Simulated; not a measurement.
# Se2In2, RPBE: a self-consistent calculation at fixed positions

Program: an electronic-structure code (development build), plane waves with its own PAW datasets. The cell is a known structure type with other elements put in, at an estimated volume. It was generated, and needn't be a real material.

## Input

Lengths are in Å, energies in eV and positions fractional. Keys for the starting density, mixing and convergence are left out.

```yaml
crystal:
  lattice:
    - [2.142725, 3.711304, 0.0]
    - [-2.142725, 3.711304, 0.0]
    - [0.0, 0.0, 5.60645]
  atoms:
    - { symbol: Se, position: [0.3333, 0.3334, 0.25] }
    - { symbol: Se, position: [0.6666, 0.6667, 0.75] }
    - { symbol: In, position: [0.0, 0.0, 0.0] }
    - { symbol: In, position: [0.0, 0.0, 0.5] }
kpoints:
  mp_grid: { grid: [5, 5, 3], shift: [0.0, 0.0, 0.5] }
magnetization:
  spin_polarized: false
scf:
  occupations: { method: fermi_dirac }
  lower_state_search: "off"
hamiltonian:
  pseudopotentials: { kind: paw }
  xc: rpbe
basis:
  ecutwfc: 420
```

## Result

- Free energy: -22162.4347 eV per cell, -5540.6087 eV per atom (its zero depends on the PAW datasets)
- Energy extrapolated to zero smearing: -22162.3982 eV per cell
- Valence electrons: 58
- k-points at the start of the run: 18
- Spin: not polarised

Electrons near each atom are the smooth valence density's integral over a sphere (radii in Å: Se 1.40, In 1.40). The spheres may overlap, only waves up to 11 Å⁻¹ are summed, and the values aren't ionic charges.

| Atom | Electrons |
|---|---|
| Se 1 | 15.08 |
| Se 2 | 15.08 |
| In 3 | 11.51 |
| In 4 | 11.51 |

Long-wave Fourier components of the smooth valence density, as its integral over the cell times exp(-iG·r), in electrons:

| h k l | d, Å | Re | Im |
|---|---|---|---|
| 1 0 0 | 3.711 | 5.42 | 0.00 |
| 0 1 0 | 3.711 | 5.42 | 0.00 |
| 1 1 0 | 3.711 | 5.42 | 0.00 |
| 0 1 1 | 3.095 | -19.3 | 0.01 |
| 0 1 -1 | 3.095 | 19.3 | -0.01 |
| 1 0 1 | 3.095 | -19.3 | -0.01 |
| 1 0 -1 | 3.095 | 19.3 | 0.01 |
| 1 1 1 | 3.095 | 19.3 | 0.00 |
| 1 1 -1 | 3.095 | -19.3 | 0.00 |
| 0 0 2 | 2.803 | -6.52 | 0.00 |
| 0 1 2 | 2.237 | 19.6 | 0.00 |
| 0 1 -2 | 2.237 | 19.6 | 0.00 |
| 1 0 2 | 2.237 | 19.6 | 0.00 |
| 1 0 -2 | 2.237 | 19.6 | 0.00 |

This state isn't known to be the ground state.
